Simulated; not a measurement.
# Sc4Pt6Si3, r2SCAN: a self-consistent calculation at fixed positions

Program: an electronic-structure code (development build), plane waves with its own PAW datasets. The cell is a crystal's, with a point defect. It was generated, and needn't be a real material.

## Input

Lengths are in Å, energies in eV and positions fractional. Keys for the starting density, mixing and convergence are left out.

```yaml
crystal:
  lattice:
    - [6.348735, -0.071339, -0.02608]
    - [-0.097537, 8.750782, 0.026816]
    - [-0.016565, 0.012457, 4.042272]
  atoms:
    - { symbol: Sc, position: [0.369485, 0.171267, 0.041031] }
    - { symbol: Sc, position: [0.627325, 0.836151, 0.009311] }
    - { symbol: Sc, position: [0.890941, 0.332569, 0.019035] }
    - { symbol: Sc, position: [0.072184, 0.677358, 0.043674] }
    - { symbol: Pt, position: [0.17384, 0.396837, 0.494515] }
    - { symbol: Pt, position: [0.797567, 0.568571, 0.489119] }
    - { symbol: Pt, position: [0.674864, 0.06825, 0.549031] }
    - { symbol: Pt, position: [0.305918, 0.933702, 0.531205] }
    - { symbol: Pt, position: [0.985029, 0.987083, 0.015903] }
    - { symbol: Pt, position: [0.50239, 0.513481, 0.992951] }
    - { symbol: Si, position: [0.065482, 0.138882, 0.510893] }
    - { symbol: Si, position: [0.931118, 0.854411, 0.470538] }
    - { symbol: Si, position: [0.602261, 0.3431, 0.506888] }
kpoints:
  mp_grid: { grid: [3, 2, 5], shift: [0.0, 0.0, 0.5] }
magnetization:
  spin_polarized: false
scf:
  occupations: { method: cold, width: 0.1268 }
  lower_state_search: "off"
hamiltonian:
  pseudopotentials: { kind: paw }
  xc: r2scan
basis:
  ecutwfc: 500
```

## Result

- Free energy: -85712.7946 eV per cell, -6593.2919 eV per atom (its zero depends on the PAW datasets)
- Energy extrapolated to zero smearing: -85712.7924 eV per cell
- Valence electrons: 164
- k-points at the start of the run: 16
- Spin: not polarised

Electrons near each atom are the smooth valence density's integral over a sphere (radii in Å: Sc 1.40, Pt 1.40, Si 1.40). The spheres may overlap, only waves up to 11 Å⁻¹ are summed, and the values aren't ionic charges.

| Atom | Electrons |
|---|---|
| Sc 1 | 9.54 |
| Sc 2 | 9.58 |
| Sc 3 | 9.65 |
| Sc 4 | 9.55 |
| Pt 5 | 17.08 |
| Pt 6 | 17.20 |
| Pt 7 | 17.27 |
| Pt 8 | 17.21 |
| Pt 9 | 17.55 |
| Pt 10 | 16.97 |
| Si 11 | 4.10 |
| Si 12 | 4.26 |
| Si 13 | 3.80 |

Long-wave Fourier components of the smooth valence density, as its integral over the cell times exp(-iG·r), in electrons:

| h k l | d, Å | Re | Im |
|---|---|---|---|
| 0 1 0 | 8.749 | 4.89 | -3.24 |
| 1 0 0 | 6.347 | 5.04 | 5.62 |
| 1 -1 0 | 5.193 | 6.74 | -5.07 |
| 1 1 0 | 5.084 | -5.44 | -2.38 |
| 0 2 0 | 4.375 | 40.2 | 5.51 |
| 0 0 1 | 4.042 | -1.62 | -1.09 |
| 0 1 1 | 3.678 | -0.68 | 11.0 |
| 0 1 -1 | 3.661 | -2.45 | 0.71 |
| 1 -2 0 | 3.640 | -24.2 | -1.07 |
| 1 2 0 | 3.565 | 14.5 | 11.5 |
| 1 0 -1 | 3.422 | 2.27 | 7.89 |
| 1 0 1 | 3.397 | -1.11 | -3.70 |
| 1 -1 -1 | 3.206 | 29.6 | 6.16 |
| 1 -1 1 | 3.174 | 23.2 | -1.50 |

This state isn't known to be the ground state.
